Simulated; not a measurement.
# Cs2PdCl4, r2SCAN with spin-orbit coupling: a self-consistent calculation at fixed positions

Program: an electronic-structure code (development build), plane waves with its own PAW datasets. The cell is strained, with displaced atoms. It was generated, and needn't be a real material.

## Input

Lengths are in Å, energies in eV and positions fractional. Keys for the starting density, mixing and convergence are left out.

```yaml
crystal:
  lattice:
    - [7.49343, 0.047525, -0.019202]
    - [0.047525, 7.621921, -0.020104]
    - [-0.012116, -0.012685, 4.817406]
  atoms:
    - { symbol: Cs, position: [0.037101, 0.476802, 0.490529] }
    - { symbol: Cs, position: [0.495178, 0.01395, 0.49266] }
    - { symbol: Pd, position: [0.996335, 0.977342, 0.030381], spin: 1, spin_axis: [-0.00252, -0.00263, 0.99999] }
    - { symbol: Cl, position: [0.204453, 0.218742, 0.054677] }
    - { symbol: Cl, position: [0.78709, 0.168697, 0.00623] }
    - { symbol: Cl, position: [0.767495, 0.786349, 0.892257] }
    - { symbol: Cl, position: [0.209501, 0.776415, 0.955589] }
kpoints:
  mp_grid: { grid: [3, 3, 4], shift: [0.0, 0.5, 0.5] }
magnetization:
  noncollinear: true
  spin_orbit: true
scf:
  occupations: { method: fermi_dirac, width: 0.0628 }
hamiltonian:
  pseudopotentials: { kind: paw_fr }
  xc: r2scan
basis:
  ecutwfc: 500
```

## Result

- Free energy: -22667.9914 eV per cell, -3238.2845 eV per atom (its zero depends on the PAW datasets)
- Energy extrapolated to zero smearing: -22667.9914 eV per cell
- Valence electrons: 64
- k-points at the start of the run: 36
- Spin: spinor wavefunctions, with every site's spin moment under 0.01 μB

Electrons near each atom are the smooth valence density's integral over a sphere (radii in Å: Cs 1.40, Pd 1.40, Cl 1.28). The spheres may overlap, only waves up to 11 Å⁻¹ are summed, and the values aren't ionic charges.

| Atom | Electrons |
|---|---|
| Cs 1 | 6.69 |
| Cs 2 | 6.69 |
| Pd 3 | 17.53 |
| Cl 4 | 6.24 |
| Cl 5 | 6.39 |
| Cl 6 | 6.23 |
| Cl 7 | 6.31 |

Long-wave Fourier components of the smooth valence density, as its integral over the cell times exp(-iG·r), in electrons:

| h k l | d, Å | Re | Im |
|---|---|---|---|
| 0 1 0 | 7.621 | 23.4 | 1.38 |
| 1 0 0 | 7.493 | 22.0 | -1.26 |
| 1 1 0 | 5.377 | 3.72 | 4.73 |
| 1 -1 0 | 5.310 | 5.52 | 2.41 |
| 0 0 1 | 4.817 | 23.6 | -0.57 |
| 0 1 -1 | 4.082 | 24.1 | 4.65 |
| 0 1 1 | 4.062 | 12.5 | 0.57 |
| 1 0 -1 | 4.061 | 20.8 | 3.60 |
| 1 0 1 | 4.043 | 14.5 | -1.38 |
| 0 2 0 | 3.811 | 6.24 | 2.08 |
| 2 0 0 | 3.747 | 5.14 | -2.72 |
| 1 1 -1 | 3.601 | 23.5 | 4.53 |
| 1 1 1 | 3.575 | 20.9 | -0.01 |
| 1 -1 1 | 3.568 | 21.0 | -2.31 |

This state isn't known to be the ground state.
